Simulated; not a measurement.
# Co4Sn4Dy4, r2SCAN: a self-consistent calculation at fixed positions

Program: an electronic-structure code (development build), plane waves with its own PAW datasets. The cell matches entry 1527131 of the Crystallography Open Database, at 1.046 times its volume per atom.

## Input

Lengths are in Å, energies in eV and positions fractional. Keys for the starting density, mixing and convergence are left out.

```yaml
crystal:
  lattice:
    - [7.264475, 0.0, 0.0]
    - [0.0, 4.614911, 0.0]
    - [0.0, 0.0, 7.587295]
  atoms:
    - { symbol: Co, position: [0.161, 0.25, 0.561] }
    - { symbol: Co, position: [0.339, 0.75, 0.061] }
    - { symbol: Co, position: [0.661, 0.25, 0.939] }
    - { symbol: Co, position: [0.839, 0.75, 0.439] }
    - { symbol: Sn, position: [0.83, 0.25, 0.574] }
    - { symbol: Sn, position: [0.67, 0.75, 0.074] }
    - { symbol: Sn, position: [0.33, 0.25, 0.926] }
    - { symbol: Sn, position: [0.17, 0.75, 0.426] }
    - { symbol: Dy, position: [0.026, 0.25, 0.206] }
    - { symbol: Dy, position: [0.474, 0.75, 0.706] }
    - { symbol: Dy, position: [0.526, 0.25, 0.294] }
    - { symbol: Dy, position: [0.974, 0.75, 0.794] }
kpoints:
  mp_grid: { grid: [3, 4, 3], shift: [0.5, 0.5, 0.5] }
magnetization:
  spin_polarized: false
scf:
  occupations: { method: fermi_dirac }
  lower_state_search: standard
hamiltonian:
  pseudopotentials: { kind: paw }
  xc: r2scan
basis:
  ecutwfc: 500
```

## Result

- Free energy: -87136.5301 eV per cell, -7261.3775 eV per atom (its zero depends on the PAW datasets)
- Energy extrapolated to zero smearing: -87135.8397 eV per cell
- Valence electrons: 204
- k-points at the start of the run: 18 (the crystal's symmetry wasn't imposed)
- Spin: not polarised

Electrons near each atom are the smooth valence density's integral over a sphere (radii in Å: Co 1.39, Sn 1.40, Dy 1.40). The spheres may overlap, only waves up to 11 Å⁻¹ are summed, and the values aren't ionic charges.

| Atom | Electrons |
|---|---|
| Co 1 | 16.73 |
| Co 2 | 16.73 |
| Co 3 | 16.73 |
| Co 4 | 16.73 |
| Sn 5 | 12.58 |
| Sn 6 | 12.58 |
| Sn 7 | 12.58 |
| Sn 8 | 12.58 |
| Dy 9 | 17.84 |
| Dy 10 | 17.84 |
| Dy 11 | 17.84 |
| Dy 12 | 17.84 |

Long-wave Fourier components of the smooth valence density, as its integral over the cell times exp(-iG·r), in electrons:

| h k l | d, Å | Re | Im |
|---|---|---|---|
| 1 0 1 | 5.247 | -32.0 | 0.00 |
| 1 0 -1 | 5.247 | -32.0 | 0.00 |
| 0 1 1 | 3.943 | -18.0 | 0.00 |
| 0 1 -1 | 3.943 | 17.9 | 0.00 |
| 1 1 0 | 3.895 | -0.02 | 0.00 |
| 1 -1 0 | 3.895 | -0.02 | 0.00 |
| 0 0 2 | 3.794 | 14.1 | 0.00 |
| 2 0 0 | 3.632 | 9.22 | 0.00 |
| 1 1 1 | 3.465 | 11.4 | 0.00 |
| 1 1 -1 | 3.465 | 11.4 | 0.00 |
| 1 -1 1 | 3.465 | -11.4 | 0.00 |
| 1 -1 -1 | 3.465 | -11.4 | 0.00 |
| 1 0 2 | 3.363 | -10.8 | 0.00 |
| 1 0 -2 | 3.363 | 10.8 | 0.00 |

This state isn't known to be the ground state.
